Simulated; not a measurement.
# O9Ti2Na2Ca3, PBEsol +U: a self-consistent calculation at fixed positions

Program: an electronic-structure code (development build), plane waves with its own PAW datasets. The cell is a slab in vacuum. It was generated, and needn't be a real material.

## Input

Lengths are in Å, energies in eV and positions fractional. Keys for the starting density, mixing and convergence are left out.

```yaml
crystal:
  lattice:
    - [10.452168, 0.0, 0.0]
    - [-3.29343, -9.547676, 0.0]
    - [0.0, 0.0, 18.91226721]
  atoms:
    - { symbol: O, position: [0.22643, 0.311587, 0.51961293], spin: 0.0 }
    - { symbol: O, position: [0.252691, 0.020566, 0.47634968], spin: 0.0 }
    - { symbol: O, position: [0.26824, 0.610006, 0.47674741], spin: 0.0 }
    - { symbol: O, position: [0.669741, 0.966679, 0.45065893], spin: 0.0 }
    - { symbol: O, position: [0.645224, 0.280627, 0.4701331], spin: 0.0 }
    - { symbol: O, position: [0.668547, 0.598833, 0.44944373], spin: 0.0 }
    - { symbol: O, position: [0.884328, 0.029979, 0.51700113], spin: 0.0 }
    - { symbol: O, position: [0.847502, 0.641423, 0.54592953], spin: 0.0 }
    - { symbol: O, position: [0.854881, 0.379669, 0.53386082], spin: 0.0 }
    - { symbol: Ti, position: [0.105032, 0.102379, 0.50264481], spin: 1.0 }
    - { symbol: Ti, position: [0.704703, 0.450057, 0.53975052], spin: 1.0 }
    - { symbol: Na, position: [0.551897, 0.747324, 0.48821926], spin: 0.0 }
    - { symbol: Na, position: [0.243366, 0.7934, 0.55055627], spin: 0.0 }
    - { symbol: Ca, position: [0.063598, 0.425723, 0.47903394], spin: 0.0 }
    - { symbol: Ca, position: [0.744921, 0.146282, 0.53570185], spin: 0.0 }
    - { symbol: Ca, position: [0.450928, 0.049986, 0.45738326], spin: 0.0 }
kpoints:
  mp_grid: { grid: [2, 2, 1], shift: [0.0, 0.0, 0.0] }
magnetization:
  spin_polarized: true
scf:
  occupations: { method: fermi_dirac }
hamiltonian:
  pseudopotentials: { kind: paw }
  xc: pbesol
  hubbard: { projectors: atomic, sites: [{ species: Ti, l: d, u_eff: 3.15 }] }
efield:
  axis: 3
  dipole_correction: true
basis:
  ecutwfc: 420
```

## Result

- Free energy: -18315.9942 eV per cell, -1144.7496 eV per atom (its zero depends on the PAW datasets)
- Energy extrapolated to zero smearing: -18315.8979 eV per cell
- Valence electrons: 126
- k-points at the start of the run: 4
- Spin: collinear
- Total spin moment of the cell: about -2.0 μB

Electrons near each atom are the smooth valence density's integral over a sphere (radii in Å: O 0.95, Ti 1.40, Na 1.40, Ca 1.40). The spheres may overlap, only waves up to 11 Å⁻¹ are summed, and the values aren't ionic charges. The spin moments are the program's own, from other spheres that don't overlap.

| Atom | Electrons | Spin moment, μB |
|---|---|---|
| O 1 | 5.43 | -0.19 |
| O 2 | 5.61 | -0.05 |
| O 3 | 5.37 | -0.55 |
| O 4 | 5.36 | -0.63 |
| O 5 | 5.50 | -0.09 |
| O 6 | 5.26 | -0.99 |
| O 7 | 5.45 | -0.35 |
| O 8 | 5.36 | -0.58 |
| O 9 | 5.61 | -0.08 |
| Ti 10 | 10.62 | 0.70 |
| Ti 11 | 10.92 | 0.31 |
| Na 12 | 8.28 | 0.00 |
| Na 13 | 8.18 | 0.00 |
| Ca 14 | 8.41 | 0.01 |
| Ca 15 | 8.70 | 0.01 |
| Ca 16 | 8.57 | 0.00 |

Long-wave Fourier components of the smooth valence density, as its integral over the cell times exp(-iG·r), in electrons:

| h k l | d, Å | Re | Im |
|---|---|---|---|
| 0 0 1 | 18.912 | -122 | 1.03 |
| 1 0 0 | 9.881 | -0.21 | 12.0 |
| 0 1 0 | 9.548 | 3.05 | -11.7 |
| 0 0 2 | 9.456 | 110 | -1.90 |
| 1 0 1 | 8.758 | -2.49 | -4.59 |
| 1 0 -1 | 8.758 | 2.23 | -17.4 |
| 0 1 1 | 8.523 | -2.45 | 8.09 |
| 0 1 -1 | 8.523 | -3.70 | 15.3 |
| 1 -1 0 | 8.363 | -12.6 | 0.07 |
| 1 -1 1 | 7.648 | 15.0 | -1.96 |
| 1 -1 -1 | 7.648 | 8.52 | 0.67 |
| 1 0 2 | 6.832 | 5.67 | -3.61 |
| 1 0 -2 | 6.832 | -3.51 | 20.4 |
| 0 1 2 | 6.719 | 1.87 | -5.03 |

This state isn't known to be the ground state.
